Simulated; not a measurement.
# K4, a composed functional: a self-consistent calculation at fixed positions

Program: an electronic-structure code (development build), plane waves with its own PAW datasets. The cell is a known structure type with other elements put in, at an estimated volume. It was generated, and needn't be a real material.

## Input

Lengths are in Å, energies in eV and positions fractional. Keys for the starting density, mixing and convergence are left out.

```yaml
crystal:
  lattice:
    - [1.932242, 3.346738, 0.0]
    - [-1.932242, 3.346738, 0.0]
    - [0.0, 0.0, 12.514519]
  atoms:
    - { symbol: K, position: [0.0, 0.0, 0.0] }
    - { symbol: K, position: [0.0, 0.0, 0.5] }
    - { symbol: K, position: [0.33333, 0.33334, 0.75] }
    - { symbol: K, position: [0.66666, 0.66667, 0.25] }
kpoints:
  mp_grid: { grid: [5, 5, 2], shift: [0.0, 0.0, 0.5] }
magnetization:
  spin_polarized: false
scf:
  occupations: { method: fermi_dirac }
  lower_state_search: "off"
hamiltonian:
  pseudopotentials: { kind: paw }
  xc: { exchange: pbe, correlation: lyp }
basis:
  ecutwfc: 420
```

## Result

- Free energy: -6154.5412 eV per cell, -1538.6353 eV per atom (its zero depends on the PAW datasets)
- Energy extrapolated to zero smearing: -6154.5035 eV per cell
- Valence electrons: 36
- k-points at the start of the run: 5
- Spin: not polarised

Electrons near each atom are the smooth valence density's integral over a sphere (radii in Å: K 1.40). The spheres may overlap, only waves up to 11 Å⁻¹ are summed, and the values aren't ionic charges.

| Atom | Electrons |
|---|---|
| K 1 | 7.87 |
| K 2 | 7.87 |
| K 3 | 7.87 |
| K 4 | 7.87 |

Long-wave Fourier components of the smooth valence density, as its integral over the cell times exp(-iG·r), in electrons:

| h k l | d, Å | Re | Im |
|---|---|---|---|
| 0 1 0 | 3.347 | 5.44 | 0.00 |
| 1 1 0 | 3.347 | 5.44 | 0.00 |
| 1 0 0 | 3.347 | 5.44 | 0.00 |
| 0 1 1 | 3.233 | 9.20 | 0.00 |
| 0 1 -1 | 3.233 | -9.20 | 0.00 |
| 1 1 1 | 3.233 | -9.20 | 0.00 |
| 1 1 -1 | 3.233 | 9.20 | 0.00 |
| 1 0 1 | 3.233 | 9.20 | 0.00 |
| 1 0 -1 | 3.233 | -9.20 | 0.00 |
| 0 0 4 | 3.129 | 20.7 | 0.00 |
| 0 1 2 | 2.951 | 14.8 | 0.00 |
| 0 1 -2 | 2.951 | 14.8 | 0.00 |
| 1 0 2 | 2.951 | 14.8 | 0.00 |
| 1 0 -2 | 2.951 | 14.8 | 0.00 |

This state isn't known to be the ground state.
